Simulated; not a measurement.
# Ta2S6Ag2, r2SCAN: a self-consistent calculation at fixed positions

Program: an electronic-structure code (development build), plane waves with its own PAW datasets. The cell is strained, with displaced atoms. It was generated, and needn't be a real material.

## Input

Lengths are in Å, energies in eV and positions fractional. Keys for the starting density, mixing and convergence are left out.

```yaml
crystal:
  lattice:
    - [3.252923, 0.002146, -0.00041]
    - [1.621992, -6.832516, -0.008732]
    - [0.000941, -0.009398, -7.431003]
  atoms:
    - { symbol: Ta, position: [0.252553, 0.465988, 0.757776] }
    - { symbol: Ta, position: [0.757204, 0.511191, 0.241069] }
    - { symbol: S, position: [0.908171, 0.214203, 0.761186] }
    - { symbol: S, position: [0.097274, 0.78869, 0.253639] }
    - { symbol: Ag, position: [0.005319, 0.000821, 0.508286] }
    - { symbol: Ag, position: [0.988993, 0.998085, 0.998982] }
    - { symbol: S, position: [0.633033, 0.659457, 0.559601] }
    - { symbol: S, position: [0.323463, 0.349761, 0.076035] }
    - { symbol: S, position: [0.33197, 0.340269, 0.43424] }
    - { symbol: S, position: [0.649899, 0.657142, 0.922887] }
kpoints:
  mp_grid: { grid: [6, 3, 3], shift: [0.0, 0.0, 0.5] }
magnetization:
  spin_polarized: false
scf:
  occupations: { method: fermi_dirac }
  lower_state_search: "off"
hamiltonian:
  pseudopotentials: { kind: paw }
  xc: r2scan
basis:
  ecutwfc: 500
```

## Result

- Free energy: -40537.7087 eV per cell, -4053.7709 eV per atom (its zero depends on the PAW datasets)
- Energy extrapolated to zero smearing: -40537.6979 eV per cell
- Valence electrons: 100
- k-points at the start of the run: 28
- Spin: not polarised

Electrons near each atom are the smooth valence density's integral over a sphere (radii in Å: Ta 1.40, S 1.32, Ag 1.40). The spheres may overlap, only waves up to 11 Å⁻¹ are summed, and the values aren't ionic charges.

| Atom | Electrons |
|---|---|
| Ta 1 | 11.58 |
| Ta 2 | 11.61 |
| S 3 | 5.82 |
| S 4 | 5.63 |
| Ag 5 | 18.14 |
| Ag 6 | 18.19 |
| S 7 | 5.50 |
| S 8 | 5.80 |
| S 9 | 5.60 |
| S 10 | 5.63 |

Long-wave Fourier components of the smooth valence density, as its integral over the cell times exp(-iG·r), in electrons:

| h k l | d, Å | Re | Im |
|---|---|---|---|
| 0 0 1 | 7.431 | 1.07 | 0.86 |
| 0 1 0 | 6.834 | 3.84 | -1.34 |
| 0 1 1 | 5.036 | 4.16 | 1.04 |
| 0 1 -1 | 5.024 | -6.21 | -1.34 |
| 0 0 2 | 3.716 | 14.6 | -0.56 |
| 0 2 0 | 3.417 | 31.1 | 2.45 |
| 0 1 2 | 3.268 | 35.2 | 0.26 |
| 0 1 -2 | 3.261 | 35.1 | 2.23 |
| 1 0 0 | 3.166 | 24.9 | -0.25 |
| 1 1 0 | 3.164 | 23.7 | -0.01 |
| 0 2 1 | 3.107 | 4.06 | 0.65 |
| 0 2 -1 | 3.101 | -2.03 | 0.44 |
| 1 0 -1 | 2.913 | -5.79 | 1.39 |
| 1 0 1 | 2.912 | 6.78 | 1.61 |

This state isn't known to be the ground state.
